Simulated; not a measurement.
# Tm2Si2Al, PBE: a self-consistent calculation at fixed positions

Program: an electronic-structure code (development build), plane waves with its own PAW datasets. The cell matches entry 1526752 of the Crystallography Open Database, at 1.013 times its volume per atom.

## Input

Lengths are in Å, energies in eV and positions fractional. Keys for the starting density, mixing and convergence are left out.

```yaml
crystal:
  lattice:
    - [-4.24550484, 2.88105763, 2.00072052]
    - [4.24550484, -2.88105763, 2.00072052]
    - [4.24550484, 2.88105763, -2.00072052]
  atoms:
    - { symbol: Tm, position: [0.5, 0.21287, 0.71287], spin: 2.0 }
    - { symbol: Tm, position: [0.5, 0.78713, 0.28713], spin: 2.0 }
    - { symbol: Si, position: [0.7899, 0.5, 0.2899] }
    - { symbol: Si, position: [0.2101, 0.5, 0.7101] }
    - { symbol: Al, position: [0.0, 0.0, 0.0] }
kpoints:
  mp_grid: { grid: [6, 5, 4], shift: [0.0, 0.0, 0.5] }
magnetization:
  spin_polarized: true
scf:
  occupations: { method: gaussian, width: 0.0333 }
hamiltonian:
  pseudopotentials: { kind: paw }
  xc: pbe
basis:
  ecutwfc: 420
```

## Result

- Free energy: -27634.9085 eV per cell, -5526.9817 eV per atom (its zero depends on the PAW datasets)
- Energy extrapolated to zero smearing: -27634.9053 eV per cell
- Valence electrons: 57
- k-points at the start of the run: 60
- Spin: collinear
- Total spin moment of the cell: about 2.9 μB

Electrons near each atom are the smooth valence density's integral over a sphere (radii in Å: Tm 1.40, Si 1.40, Al 1.40). The spheres may overlap, only waves up to 11 Å⁻¹ are summed, and the values aren't ionic charges. The spin moments are the program's own, from other spheres that don't overlap.

| Atom | Electrons | Spin moment, μB |
|---|---|---|
| Tm 1 | 20.91 | 1.45 |
| Tm 2 | 20.91 | 1.45 |
| Si 3 | 3.52 | 0.00 |
| Si 4 | 3.52 | 0.00 |
| Al 5 | 2.16 | -0.01 |

Long-wave Fourier components of the smooth valence density, as its integral over the cell times exp(-iG·r), in electrons:

| h k l | d, Å | Re | Im |
|---|---|---|---|
| 0 0 1 | 4.768 | -8.54 | 0.00 |
| 1 -1 0 | 4.768 | -8.55 | 0.00 |
| 1 -1 -1 | 4.245 | -27.5 | 0.00 |
| 0 1 0 | 3.620 | 5.54 | 0.00 |
| 1 0 -1 | 3.620 | 5.56 | 0.00 |
| 0 1 -1 | 3.287 | -31.6 | 0.00 |
| 1 0 0 | 3.287 | -31.6 | 0.00 |
| 1 -1 1 | 2.881 | 29.3 | 0.00 |
| 0 1 1 | 2.599 | 26.1 | 0.00 |
| 1 0 -2 | 2.599 | 26.1 | 0.00 |
| 1 -2 0 | 2.599 | 26.1 | 0.00 |
| 2 -1 -1 | 2.599 | 26.1 | 0.00 |
| 1 -1 -2 | 2.540 | 18.0 | 0.00 |
| 2 -2 -1 | 2.540 | 18.0 | 0.00 |

This state isn't known to be the ground state. An open f shell has many self-consistent states, and a run often ends in a higher one.
